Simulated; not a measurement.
# Pb2In4S8, a composed functional: a self-consistent calculation at fixed positions

Program: an electronic-structure code (development build), plane waves with its own PAW datasets. The cell is a known structure type with other elements put in, then strained and with its atoms displaced. It was generated, and needn't be a real material.

## Input

Lengths are in Å, energies in eV and positions fractional. Keys for the starting density, mixing and convergence are left out.

```yaml
crystal:
  lattice:
    - [-0.061699, 5.272281, 5.366415]
    - [5.365166, -0.015247, 5.319963]
    - [5.371459, 5.232122, -0.021541]
  atoms:
    - { symbol: Pb, position: [0.99272, 0.99812, 0.018451] }
    - { symbol: Pb, position: [0.246357, 0.268044, 0.250734] }
    - { symbol: In, position: [0.625815, 0.630415, 0.624088] }
    - { symbol: In, position: [0.114825, 0.627703, 0.626887] }
    - { symbol: In, position: [0.618977, 0.620599, 0.13022] }
    - { symbol: In, position: [0.627018, 0.110904, 0.625937] }
    - { symbol: S, position: [0.386515, 0.387603, 0.383985] }
    - { symbol: S, position: [0.428814, 0.854117, 0.868694] }
    - { symbol: S, position: [0.410711, 0.387967, 0.823826] }
    - { symbol: S, position: [0.862109, 0.405919, 0.873045] }
    - { symbol: S, position: [0.83402, 0.392799, 0.39692] }
    - { symbol: S, position: [0.86711, 0.837591, 0.865629] }
    - { symbol: S, position: [0.379268, 0.850759, 0.375567] }
    - { symbol: S, position: [0.867422, 0.878561, 0.400627] }
kpoints:
  mp_grid: { grid: [3, 3, 3], shift: [0.5, 0.0, 0.0] }
magnetization:
  spin_polarized: false
scf:
  occupations: { method: fermi_dirac }
  lower_state_search: "off"
hamiltonian:
  pseudopotentials: { kind: paw }
  xc: { exchange: { rpbe: 0.65, slater: 0.35 }, correlation: pbe }
basis:
  ecutwfc: 420
```

## Result

- Free energy: -52790.1045 eV per cell, -3770.7218 eV per atom (its zero depends on the PAW datasets)
- Energy extrapolated to zero smearing: -52790.0657 eV per cell
- Valence electrons: 128
- k-points at the start of the run: 14
- Spin: not polarised

Electrons near each atom are the smooth valence density's integral over a sphere (radii in Å: Pb 1.40, In 1.40, S 1.32). The spheres may overlap, only waves up to 11 Å⁻¹ are summed, and the values aren't ionic charges.

| Atom | Electrons |
|---|---|
| Pb 1 | 12.21 |
| Pb 2 | 12.20 |
| In 3 | 11.59 |
| In 4 | 11.58 |
| In 5 | 11.68 |
| In 6 | 11.62 |
| S 7 | 5.52 |
| S 8 | 5.51 |
| S 9 | 5.43 |
| S 10 | 5.48 |
| S 11 | 5.44 |
| S 12 | 5.48 |
| S 13 | 5.41 |
| S 14 | 5.58 |

Long-wave Fourier components of the smooth valence density, as its integral over the cell times exp(-iG·r), in electrons:

| h k l | d, Å | Re | Im |
|---|---|---|---|
| 1 0 0 | 6.219 | -7.06 | 8.87 |
| 0 0 1 | 6.157 | -7.09 | 5.18 |
| 0 1 0 | 6.148 | -7.87 | 8.41 |
| 1 1 1 | 6.125 | -5.38 | -9.82 |
| 0 1 1 | 5.399 | -1.67 | 0.03 |
| 1 1 0 | 5.354 | -0.52 | 1.33 |
| 1 0 1 | 5.260 | -1.90 | -0.79 |
| 1 0 -1 | 3.826 | 19.6 | 1.37 |
| 1 -1 0 | 3.787 | 19.0 | 1.14 |
| 1 2 1 | 3.778 | 19.2 | -4.61 |
| 2 1 1 | 3.760 | 19.1 | -0.53 |
| 1 1 2 | 3.748 | 18.7 | -2.82 |
| 0 1 -1 | 3.743 | 18.5 | 0.43 |
| 1 -1 -1 | 3.267 | 17.0 | 19.9 |

This state isn't known to be the ground state.
